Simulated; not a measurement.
# NbH2, r2SCAN +U: a self-consistent calculation at fixed positions

Program: an electronic-structure code (development build), plane waves with its own PAW datasets. The cell is strained, with displaced atoms. It was generated, and needn't be a real material.

## Input

Lengths are in Å, energies in eV and positions fractional. Keys for the starting density, mixing and convergence are left out.

```yaml
crystal:
  lattice:
    - [-0.001374, 2.319093, 2.328184]
    - [2.310234, 0.026164, 2.300647]
    - [2.366437, 2.347759, -0.03004]
  atoms:
    - { symbol: Nb, position: [0.973883, 0.049663, 0.970172] }
    - { symbol: H, position: [0.269958, 0.217511, 0.261772] }
    - { symbol: H, position: [0.743648, 0.784841, 0.774094] }
kpoints:
  mp_grid: { grid: [7, 7, 7], shift: [0.0, 0.0, 0.0] }
magnetization:
  spin_polarized: false
scf:
  occupations: { method: fermi_dirac }
  lower_state_search: "off"
hamiltonian:
  pseudopotentials: { kind: paw }
  xc: r2scan
  hubbard:
    projectors: all-electron-ortho-atomic
    sites: [{ species: Nb, l: d, u_eff: 2.0 }]
basis:
  ecutwfc: 500
```

## Result

- Free energy: -4593.6825 eV per cell, -1531.2275 eV per atom (its zero depends on the PAW datasets)
- Energy extrapolated to zero smearing: -4593.6639 eV per cell
- Valence electrons: 15
- k-points at the start of the run: 172
- Spin: not polarised

Electrons near each atom are the smooth valence density's integral over a sphere (radii in Å: Nb 1.40, H 0.66). The spheres may overlap, only waves up to 11 Å⁻¹ are summed, and the values aren't ionic charges.

| Atom | Electrons |
|---|---|
| Nb 1 | 11.37 |
| H 2 | 0.75 |
| H 3 | 0.75 |

Eigenvalues of the Hubbard occupation matrices (for one spin):

- Nb 1 4d: 0.37 0.40 0.41 0.49 0.51

Long-wave Fourier components of the smooth valence density, as its integral over the cell times exp(-iG·r), in electrons:

| h k l | d, Å | Re | Im |
|---|---|---|---|
| 0 0 1 | 2.734 | 5.97 | 1.14 |
| 1 0 0 | 2.689 | 5.69 | 0.98 |
| 1 1 1 | 2.688 | 5.65 | 0.29 |
| 0 1 0 | 2.648 | 5.73 | -1.78 |
| 0 1 1 | 2.338 | 3.77 | -0.48 |
| 1 1 0 | 2.329 | 3.69 | -0.66 |
| 1 0 1 | 2.320 | 3.43 | 1.85 |
| 1 0 -1 | 1.671 | 3.17 | -0.01 |
| 1 1 2 | 1.667 | 3.07 | 0.34 |
| 0 1 -1 | 1.644 | 2.77 | -1.06 |
| 2 1 1 | 1.643 | 2.98 | 0.32 |
| 1 2 1 | 1.630 | 2.83 | -0.73 |
| 1 -1 0 | 1.628 | 2.70 | 1.02 |
| 0 1 2 | 1.427 | 1.36 | 0.11 |

This state isn't known to be the ground state.
